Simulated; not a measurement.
# Ge2F2Be2, Hartree-Fock: a self-consistent calculation at fixed positions

Program: an electronic-structure code (development build), plane waves with its own PAW datasets. The cell is a known structure type with other elements put in, at an estimated volume. It was generated, and needn't be a real material.

## Input

Lengths are in Å, energies in eV and positions fractional. Keys for the starting density, mixing and convergence are left out.

```yaml
crystal:
  lattice:
    - [3.573691, 0.0, 0.0]
    - [0.0, 3.573691, 0.0]
    - [0.0, 0.0, 5.92819]
  atoms:
    - { symbol: Ge, position: [0.0, 0.5, 0.7783] }
    - { symbol: Ge, position: [0.5, 0.0, 0.2217] }
    - { symbol: F, position: [0.0, 0.5, 0.353] }
    - { symbol: F, position: [0.5, 0.0, 0.647] }
    - { symbol: Be, position: [0.0, 0.0, 0.0] }
    - { symbol: Be, position: [0.5, 0.5, 0.0] }
kpoints:
  mp_grid: { grid: [3, 3, 2], shift: [0, 0, 0] }
magnetization:
  spin_polarized: false
scf:
  occupations: { method: gaussian, width: 0.0337 }
hamiltonian:
  pseudopotentials: { kind: paw }
  xc: hf
basis:
  ecutwfc: 420
```

## Result

The hybrid ran on the mesh above. Its free energy and density were then corrected to a 5×5×3 mesh, by adding the change that a PBE run showed between the two meshes.

- Free energy: -10283.1718 eV per cell, -1713.8620 eV per atom (its zero depends on the PAW datasets)
- Valence electrons: 46
- k-points at the start of the run: 6
- Spin: not polarised

Electrons near each atom are the smooth valence density's integral over a sphere (radii in Å: Ge 1.40, F 0.96, Be 1.31). The spheres may overlap, only waves up to 11 Å⁻¹ are summed, and the values aren't ionic charges.

| Atom | Electrons |
|---|---|
| Ge 1 | 12.71 |
| Ge 2 | 12.71 |
| F 3 | 6.82 |
| F 4 | 6.82 |
| Be 5 | 2.26 |
| Be 6 | 2.26 |

Long-wave Fourier components of the smooth valence density, as its integral over the cell times exp(-iG·r), in electrons:

| h k l | d, Å | Re | Im |
|---|---|---|---|
| 0 0 1 | 5.928 | -0.67 | 0.00 |
| 0 1 1 | 3.061 | 0.00 | -9.91 |
| 0 1 -1 | 3.061 | 0.00 | 9.91 |
| 1 0 1 | 3.061 | 0.00 | 9.91 |
| 1 0 -1 | 3.061 | 0.00 | -9.91 |
| 0 0 2 | 2.964 | -19.6 | 0.00 |
| 1 1 0 | 2.527 | -26.7 | 0.00 |
| 1 -1 0 | 2.527 | -26.7 | 0.00 |
| 1 1 1 | 2.325 | 3.08 | 0.00 |
| 1 1 -1 | 2.325 | 3.08 | 0.00 |
| 1 -1 1 | 2.325 | 3.08 | 0.00 |
| 1 -1 -1 | 2.325 | 3.08 | 0.00 |
| 0 1 2 | 2.281 | 0.00 | -14.9 |
| 0 1 -2 | 2.281 | 0.00 | 14.9 |

This state isn't known to be the ground state.
